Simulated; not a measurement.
# Zr4O8, r2SCAN: a self-consistent calculation at fixed positions

Program: an electronic-structure code (development build), plane waves with its own PAW datasets. The cell matches entry 2300203 of the Crystallography Open Database, at 1.011 times its volume per atom.

## Input

Lengths are in Å, energies in eV and positions fractional. Keys for the starting density, mixing and convergence are left out.

```yaml
crystal:
  lattice:
    - [5.23163139, 0.0, 0.0]
    - [0.0, 4.98475218, 0.0]
    - [-0.94143272, 0.0, 5.25331862]
  atoms:
    - { symbol: Zr, position: [0.2758, 0.0411, 0.2082] }
    - { symbol: Zr, position: [0.7242, 0.5411, 0.2918] }
    - { symbol: Zr, position: [0.7242, 0.9589, 0.7918] }
    - { symbol: Zr, position: [0.2758, 0.4589, 0.7082] }
    - { symbol: O, position: [0.0703, 0.3359, 0.3406] }
    - { symbol: O, position: [0.9297, 0.8359, 0.1594] }
    - { symbol: O, position: [0.9297, 0.6641, 0.6594] }
    - { symbol: O, position: [0.0703, 0.1641, 0.8406] }
    - { symbol: O, position: [0.4423, 0.7549, 0.4789] }
    - { symbol: O, position: [0.5577, 0.2549, 0.0211] }
    - { symbol: O, position: [0.5577, 0.2451, 0.5211] }
    - { symbol: O, position: [0.4423, 0.7451, 0.9789] }
kpoints:
  mp_grid: { grid: [4, 4, 4], shift: [0.0, 0.0, 0.0] }
magnetization:
  spin_polarized: false
scf:
  occupations: { method: fermi_dirac }
  lower_state_search: "off"
hamiltonian:
  pseudopotentials: { kind: paw }
  xc: r2scan
basis:
  ecutwfc: 500
```

## Result

- Free energy: -21352.5382 eV per cell, -1779.3782 eV per atom (its zero depends on the PAW datasets)
- Energy extrapolated to zero smearing: -21352.5382 eV per cell
- Valence electrons: 96
- k-points at the start of the run: 30
- Spin: not polarised

Electrons near each atom are the smooth valence density's integral over a sphere (radii in Å: Zr 1.40, O 0.95). The spheres may overlap, only waves up to 11 Å⁻¹ are summed, and the values aren't ionic charges.

| Atom | Electrons |
|---|---|
| Zr 1 | 10.37 |
| Zr 2 | 10.37 |
| Zr 3 | 10.37 |
| Zr 4 | 10.37 |
| O 5 | 5.85 |
| O 6 | 5.85 |
| O 7 | 5.85 |
| O 8 | 5.85 |
| O 9 | 5.84 |
| O 10 | 5.84 |
| O 11 | 5.84 |
| O 12 | 5.84 |

Long-wave Fourier components of the smooth valence density, as its integral over the cell times exp(-iG·r), in electrons:

| h k l | d, Å | Re | Im |
|---|---|---|---|
| 1 0 0 | 5.150 | -6.30 | 0.00 |
| 0 1 1 | 3.616 | 12.0 | 0.00 |
| 0 1 -1 | 3.616 | 12.0 | 0.00 |
| 1 1 0 | 3.582 | -7.24 | 0.00 |
| 1 -1 0 | 3.582 | 7.24 | 0.00 |
| 1 1 -1 | 3.144 | 23.4 | 0.00 |
| 1 -1 -1 | 3.144 | 23.4 | 0.00 |
| 1 1 1 | 2.804 | -12.7 | 0.00 |
| 1 -1 1 | 2.804 | -12.7 | 0.00 |
| 0 0 2 | 2.627 | -8.19 | 0.00 |
| 2 0 0 | 2.575 | 4.35 | 0.00 |
| 1 0 -2 | 2.527 | -16.4 | 0.00 |
| 0 2 0 | 2.492 | -7.32 | 0.00 |
| 0 1 2 | 2.324 | 5.55 | 0.00 |

This state isn't known to be the ground state.
